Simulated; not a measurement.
# SiH, LDA: a self-consistent calculation at fixed positions

Program: an electronic-structure code (development build), plane waves with its own PAW datasets. The system is an isolated atom, molecule or cluster in a periodic box.

## Input

Lengths are in Å, energies in eV and positions fractional. Keys for the starting density, mixing and convergence are left out.

```yaml
crystal:
  lattice:
    - [11.861504, 0.0, 0.0]
    - [0.0, 10.640946, 0.0]
    - [0.0, 0.0, 12.901993]
  atoms:
    - { symbol: Si, position: [0.459807, 0.58875, 0.014417] }
    - { symbol: H, position: [0.396619, 0.508743, 0.09229] }
kpoints:
  mp_grid: { grid: [1, 1, 1], shift: [0.0, 0.0, 0.0] }
magnetization:
  spin_polarized: false
scf:
  occupations: { method: methfessel_paxton, width: 0.0495 }
  lower_state_search: "off"
hamiltonian:
  pseudopotentials: { kind: paw }
  xc: lda
basis:
  ecutwfc: 420
```

## Result

- Free energy: -619.6467 eV per cell, -309.8233 eV per atom (its zero depends on the PAW datasets)
- Energy extrapolated to zero smearing: -619.6416 eV per cell
- Valence electrons: 5
- k-points at the start of the run: 1
- Spin: not polarised

Electrons near each atom are the smooth valence density's integral over a sphere (radii in Å: Si 1.40, H 0.66). The spheres may overlap, only waves up to 11 Å⁻¹ are summed, and the values aren't ionic charges.

| Atom | Electrons |
|---|---|
| Si 1 | 2.89 |
| H 2 | 0.70 |

Long-wave Fourier components of the smooth valence density, as its integral over the cell times exp(-iG·r), in electrons:

| h k l | d, Å | Re | Im |
|---|---|---|---|
| 0 0 1 | 12.902 | 4.50 | -0.86 |
| 1 0 0 | 11.861 | -4.31 | -1.49 |
| 0 1 0 | 10.641 | -3.99 | 1.95 |
| 1 0 1 | 8.732 | -4.31 | -0.62 |
| 1 0 -1 | 8.732 | -3.47 | -2.00 |
| 0 1 1 | 8.209 | -3.42 | 2.57 |
| 0 1 -1 | 8.209 | -3.72 | 1.02 |
| 1 1 0 | 7.921 | 3.85 | -0.46 |
| 1 -1 0 | 7.921 | 2.99 | 2.99 |
| 1 1 1 | 6.750 | 3.74 | -1.16 |
| 1 1 -1 | 6.750 | 3.20 | 0.17 |
| 1 -1 1 | 6.750 | 3.19 | 2.12 |
| 1 -1 -1 | 6.750 | 2.16 | 3.27 |
| 0 0 2 | 6.451 | 3.24 | -1.35 |

This state isn't known to be the ground state.
